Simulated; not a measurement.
# AgLi2Pb, PBE: a self-consistent calculation at fixed positions

Program: an electronic-structure code (development build), plane waves with its own PAW datasets. The cell is strained, with displaced atoms. It was generated, and needn't be a real material.

## Input

Lengths are in Å, energies in eV and positions fractional. Keys for the starting density, mixing and convergence are left out.

```yaml
crystal:
  lattice:
    - [-0.003366, 3.37574, 3.372362]
    - [3.373111, -0.001601, 3.370596]
    - [3.376912, 3.377776, -0.005401]
  atoms:
    - { symbol: Ag, position: [0.744114, 0.758536, 0.759894] }
    - { symbol: Li, position: [0.259631, 0.272383, 0.229181] }
    - { symbol: Pb, position: [0.002825, 0.029412, 0.969417] }
    - { symbol: Li, position: [0.493275, 0.492161, 0.521874] }
kpoints:
  mp_grid: { grid: [5, 5, 5], shift: [0.5, 0.5, 0.0] }
magnetization:
  spin_polarized: false
scf:
  occupations: { method: fermi_dirac }
  lower_state_search: "off"
hamiltonian:
  pseudopotentials: { kind: paw }
  xc: pbe
basis:
  ecutwfc: 420
```

## Result

- Free energy: -19907.3752 eV per cell, -4976.8438 eV per atom (its zero depends on the PAW datasets)
- Energy extrapolated to zero smearing: -19907.3545 eV per cell
- Valence electrons: 39
- k-points at the start of the run: 63
- Spin: not polarised

Electrons near each atom are the smooth valence density's integral over a sphere (radii in Å: Ag 1.40, Li 1.40, Pb 1.40). The spheres may overlap, only waves up to 11 Å⁻¹ are summed, and the values aren't ionic charges.

| Atom | Electrons |
|---|---|
| Ag 1 | 18.07 |
| Li 2 | 2.64 |
| Pb 3 | 12.12 |
| Li 4 | 2.58 |

Long-wave Fourier components of the smooth valence density, as the integral over the cell of the density times exp(-iG·r), in electrons:

| h k l | d, Å | Re | Im |
|---|---|---|---|
| 0 0 1 | 3.903 | 8.37 | 14.7 |
| 1 0 0 | 3.900 | 6.64 | 12.4 |
| 0 1 0 | 3.897 | 7.65 | 10.8 |
| 1 1 1 | 3.894 | 6.30 | -12.6 |
| 1 0 1 | 3.378 | -5.39 | 1.47 |
| 0 1 1 | 3.377 | -5.18 | 1.48 |
| 1 1 0 | 3.374 | -5.39 | -0.88 |
| 1 0 -1 | 2.389 | 18.9 | -0.16 |
| 0 1 -1 | 2.388 | 18.7 | -2.10 |
| 1 1 2 | 2.388 | 18.9 | -0.64 |
| 1 -1 0 | 2.388 | 19.0 | 1.98 |
| 2 1 1 | 2.386 | 19.1 | -0.80 |
| 1 2 1 | 2.384 | 18.9 | -2.77 |
| 0 1 2 | 2.038 | 1.12 | -5.70 |

This state isn't known to be the ground state.
